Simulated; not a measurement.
# HoS, LDA: a self-consistent calculation at fixed positions

Program: an electronic-structure code (development build), plane waves with its own PAW datasets. The cell is a known structure type with other elements put in, then strained and with its atoms displaced. It was generated, and needn't be a real material.

## Input

Lengths are in Å, energies in eV and positions fractional. Keys for the starting density, mixing and convergence are left out.

```yaml
crystal:
  lattice:
    - [0.12607, 2.790845, 2.901376]
    - [2.972604, -0.05702, 3.084466]
    - [2.914676, 2.916006, 0.000908]
  atoms:
    - { symbol: Ho, position: [0.030005, 0.034951, 0.982271], spin: 4.0 }
    - { symbol: S, position: [0.513234, 0.533364, 0.471981] }
kpoints:
  mp_grid: { grid: [6, 5, 5], shift: [0.5, 0.5, 0.0] }
magnetization:
  spin_polarized: true
scf:
  occupations: { method: cold, width: 0.0768 }
hamiltonian:
  pseudopotentials: { kind: paw }
  xc: lda
basis:
  ecutwfc: 420
```

## Result

- Free energy: -11973.0010 eV per cell, -5986.5005 eV per atom (its zero depends on the PAW datasets)
- Energy extrapolated to zero smearing: -11973.0071 eV per cell
- Valence electrons: 27
- k-points at the start of the run: 75
- Spin: collinear
- Total spin moment of the cell: about 3.2 μB

Electrons near each atom are the smooth valence density's integral over a sphere (radii in Å: Ho 1.40, S 1.32). The spheres may overlap, only waves up to 11 Å⁻¹ are summed, and the values aren't ionic charges. The spin moments are the program's own, from other spheres that don't overlap.

| Atom | Electrons | Spin moment, μB |
|---|---|---|
| Ho 1 | 18.87 | 3.31 |
| S 2 | 5.33 | -0.01 |

Long-wave Fourier components of the smooth valence density, as its integral over the cell times exp(-iG·r), in electrons:

| h k l | d, Å | Re | Im |
|---|---|---|---|
| 0 1 0 | 3.477 | 11.2 | -2.54 |
| 1 1 1 | 3.393 | 10.8 | -3.92 |
| 0 0 1 | 3.391 | 11.4 | 1.06 |
| 1 0 0 | 3.202 | 11.0 | -2.42 |
| 1 1 0 | 2.983 | 15.0 | -6.14 |
| 1 0 1 | 2.877 | 15.6 | -0.79 |
| 0 1 1 | 2.876 | 15.6 | -1.50 |
| 1 2 1 | 2.140 | 9.87 | -5.37 |
| 0 1 -1 | 2.140 | 10.6 | -3.71 |
| 1 1 2 | 2.062 | 10.5 | -1.74 |
| 2 1 1 | 2.009 | 9.17 | -4.58 |
| 1 0 -1 | 2.007 | 9.83 | -3.01 |
| 1 -1 0 | 2.007 | 10.2 | 0.40 |
| 1 2 0 | 1.849 | 6.51 | -4.79 |

This state isn't known to be the ground state. An open f shell has many self-consistent states, and a run often ends in a higher one.
